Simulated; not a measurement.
# Ni4P2, a composed functional: a self-consistent calculation at fixed positions

Program: an electronic-structure code (development build), plane waves with its own PAW datasets. The cell is a known structure type with other elements put in, at an estimated volume. It was generated, and needn't be a real material.

## Input

Lengths are in Å, energies in eV and positions fractional. Keys for the starting density, mixing and convergence are left out.

```yaml
crystal:
  lattice:
    - [3.195184, 0.0, 0.0]
    - [0.0, 4.904341, 0.0]
    - [0.0, 0.0, 4.820736]
  atoms:
    - { symbol: Ni, position: [0.0, 0.347, 0.258] }
    - { symbol: Ni, position: [0.5, 0.153, 0.758] }
    - { symbol: Ni, position: [0.0, 0.653, 0.742] }
    - { symbol: Ni, position: [0.5, 0.847, 0.242] }
    - { symbol: P, position: [0.0, 0.0, 0.0] }
    - { symbol: P, position: [0.5, 0.5, 0.5] }
kpoints:
  mp_grid: { grid: [6, 4, 4], shift: [0.5, 0.5, 0.5] }
magnetization:
  spin_polarized: false
scf:
  occupations: { method: gaussian, width: 0.0125 }
  lower_state_search: "off"
hamiltonian:
  pseudopotentials: { kind: paw }
  xc: { exchange: r2scan, correlation: pbe }
basis:
  ecutwfc: 500
```

## Result

- Free energy: -24897.1595 eV per cell, -4149.5266 eV per atom (its zero depends on the PAW datasets)
- Energy extrapolated to zero smearing: -24897.1595 eV per cell
- Valence electrons: 82
- k-points at the start of the run: 12
- Spin: not polarised

Electrons near each atom are the smooth valence density's integral over a sphere (radii in Å: Ni 1.38, P 1.39). The spheres may overlap, only waves up to 11 Å⁻¹ are summed, and the values aren't ionic charges.

| Atom | Electrons |
|---|---|
| Ni 1 | 18.16 |
| Ni 2 | 18.16 |
| Ni 3 | 18.16 |
| Ni 4 | 18.16 |
| P 5 | 5.90 |
| P 6 | 5.90 |

Long-wave Fourier components of the smooth valence density, as its integral over the cell times exp(-iG·r), in electrons:

| h k l | d, Å | Re | Im |
|---|---|---|---|
| 0 1 1 | 3.438 | 6.27 | 0.00 |
| 0 1 -1 | 3.438 | 6.27 | 0.00 |
| 1 1 0 | 2.677 | -26.6 | 0.00 |
| 1 -1 0 | 2.677 | -26.6 | 0.00 |
| 0 2 0 | 2.452 | -14.8 | 0.00 |
| 0 0 2 | 2.410 | -46.0 | 0.00 |
| 1 1 1 | 2.341 | -38.7 | 0.00 |
| 1 1 -1 | 2.341 | 38.7 | 0.00 |
| 1 -1 1 | 2.341 | 38.7 | 0.00 |
| 1 -1 -1 | 2.341 | -38.7 | 0.00 |
| 0 2 1 | 2.186 | 42.2 | 0.00 |
| 0 2 -1 | 2.186 | -42.2 | 0.00 |
| 0 1 2 | 2.163 | 3.82 | 0.00 |
| 0 1 -2 | 2.163 | -3.82 | 0.00 |

This state isn't known to be the ground state.
